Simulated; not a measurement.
# YbRh3B, HSE06: a self-consistent calculation at fixed positions

Program: an electronic-structure code (development build), plane waves with its own PAW datasets. The cell is a known structure type with other elements put in, at an estimated volume. It was generated, and needn't be a real material.

## Input

Lengths are in Å, energies in eV and positions fractional. Keys for the starting density, mixing and convergence are left out.

```yaml
crystal:
  lattice:
    - [4.09249, 0.0, 0.0]
    - [0.0, 4.09249, 0.0]
    - [0.0, 0.0, 4.09249]
  atoms:
    - { symbol: Yb, position: [0.0, 0.0, 0.0], spin: 1.0 }
    - { symbol: Rh, position: [0.0, 0.5, 0.5], spin: -1.0 }
    - { symbol: Rh, position: [0.5, 0.0, 0.5], spin: 1.0 }
    - { symbol: Rh, position: [0.5, 0.5, 0.0], spin: -1.0 }
    - { symbol: B, position: [0.5, 0.5, 0.5] }
kpoints:
  mp_grid: { grid: [5, 5, 5], shift: [0, 0, 0] }
magnetization:
  spin_polarized: true
scf:
  occupations: { method: fermi_dirac }
hamiltonian:
  pseudopotentials: { kind: paw }
  xc: hse06
basis:
  ecutwfc: 420
```

## Result

- Free energy: -33167.0318 eV per cell, -6633.4064 eV per atom (its zero depends on the PAW datasets)
- Energy extrapolated to zero smearing: -33166.9582 eV per cell
- Valence electrons: 78
- k-points at the start of the run: 18
- Spin: collinear
- Total spin moment of the cell: about 1.5 μB

Electrons near each atom are the smooth valence density's integral over a sphere (radii in Å: Yb 1.40, Rh 1.40, B 1.15). The spheres may overlap, only waves up to 11 Å⁻¹ are summed, and the values aren't ionic charges. The spin moments are the program's own, from other spheres that don't overlap.

| Atom | Electrons | Spin moment, μB |
|---|---|---|
| Yb 1 | 22.22 | 0.50 |
| Rh 2 | 16.64 | 0.36 |
| Rh 3 | 16.64 | 0.36 |
| Rh 4 | 16.64 | 0.36 |
| B 5 | 3.66 | -0.05 |

Long-wave Fourier components of the smooth valence density, as its integral over the cell times exp(-iG·r), in electrons:

| h k l | d, Å | Re | Im |
|---|---|---|---|
| 0 0 1 | 4.093 | 4.05 | 0.00 |
| 0 1 0 | 4.093 | 4.05 | 0.00 |
| 1 0 0 | 4.093 | 4.05 | 0.00 |
| 0 1 1 | 2.894 | 6.91 | 0.00 |
| 0 1 -1 | 2.894 | 6.91 | 0.00 |
| 1 0 1 | 2.894 | 6.91 | 0.00 |
| 1 0 -1 | 2.894 | 6.91 | 0.00 |
| 1 1 0 | 2.894 | 6.91 | 0.00 |
| 1 -1 0 | 2.894 | 6.91 | 0.00 |
| 1 1 1 | 2.363 | 38.1 | 0.00 |
| 1 1 -1 | 2.363 | 38.1 | 0.00 |
| 1 -1 1 | 2.363 | 38.1 | 0.00 |
| 1 -1 -1 | 2.363 | 38.1 | 0.00 |
| 0 0 2 | 2.046 | 33.3 | 0.00 |

This state isn't known to be the ground state.
